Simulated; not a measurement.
# P2As2Ba, a composed functional: a self-consistent calculation at fixed positions

Program: an electronic-structure code (development build), plane waves with its own PAW datasets. The cell is a known structure type with other elements put in, at an estimated volume. It was generated, and needn't be a real material.

## Input

Lengths are in Å, energies in eV and positions fractional. Keys for the starting density, mixing and convergence are left out.

```yaml
crystal:
  lattice:
    - [0.0, 4.105872, 0.0]
    - [4.105872, 0.0, 0.0]
    - [2.052936, 2.052936, -6.540677]
  atoms:
    - { symbol: P, position: [0.3523, 0.3523, 0.2954] }
    - { symbol: P, position: [0.6477, 0.6477, 0.7046] }
    - { symbol: As, position: [0.75, 0.25, 0.5] }
    - { symbol: As, position: [0.25, 0.75, 0.5] }
    - { symbol: Ba, position: [0.0, 0.0, 0.0] }
kpoints:
  mp_grid: { grid: [3, 3, 2], shift: [0, 0, 0] }
magnetization:
  spin_polarized: false
scf:
  occupations: { method: methfessel_paxton, width: 0.011 }
hamiltonian:
  pseudopotentials: { kind: paw }
  xc:
    exchange: pbe
    correlation: pbe
    exx: { coeff: 0.394, omega: 0.309 }
basis:
  ecutwfc: 420
```

## Result

The hybrid ran on the mesh above. Its free energy and density were then corrected to a 5×5×3 mesh, by adding the change that a PBE run showed between the two meshes.

- Free energy: -17184.1524 eV per cell, -3436.8305 eV per atom (its zero depends on the PAW datasets)
- Valence electrons: 50
- k-points at the start of the run: 8
- Spin: not polarised

Electrons near each atom are the smooth valence density's integral over a sphere (radii in Å: P 1.39, As 1.40, Ba 1.40). The spheres may overlap, only waves up to 11 Å⁻¹ are summed, and the values aren't ionic charges.

| Atom | Electrons |
|---|---|
| P 1 | 4.64 |
| P 2 | 4.64 |
| As 3 | 14.23 |
| As 4 | 14.23 |
| Ba 5 | 7.35 |

Long-wave Fourier components of the smooth valence density, as its integral over the cell times exp(-iG·r), in electrons:

| h k l | d, Å | Re | Im |
|---|---|---|---|
| 0 0 1 | 6.541 | -21.7 | 0.00 |
| 0 1 0 | 3.917 | 1.70 | 0.00 |
| 0 1 1 | 3.917 | 1.69 | 0.00 |
| 1 0 0 | 3.917 | 1.70 | 0.00 |
| 1 0 1 | 3.917 | 1.69 | 0.00 |
| 0 0 2 | 3.270 | 21.4 | 0.00 |
| 0 1 2 | 2.989 | 6.58 | 0.00 |
| 0 1 -1 | 2.989 | 6.59 | 0.00 |
| 1 0 2 | 2.989 | 6.58 | 0.00 |
| 1 0 -1 | 2.989 | 6.59 | 0.00 |
| 1 1 1 | 2.903 | -13.2 | 0.00 |
| 1 -1 0 | 2.903 | -13.2 | 0.00 |
| 1 1 0 | 2.654 | 20.3 | 0.00 |
| 1 1 2 | 2.654 | 20.3 | 0.00 |

This state isn't known to be the ground state.
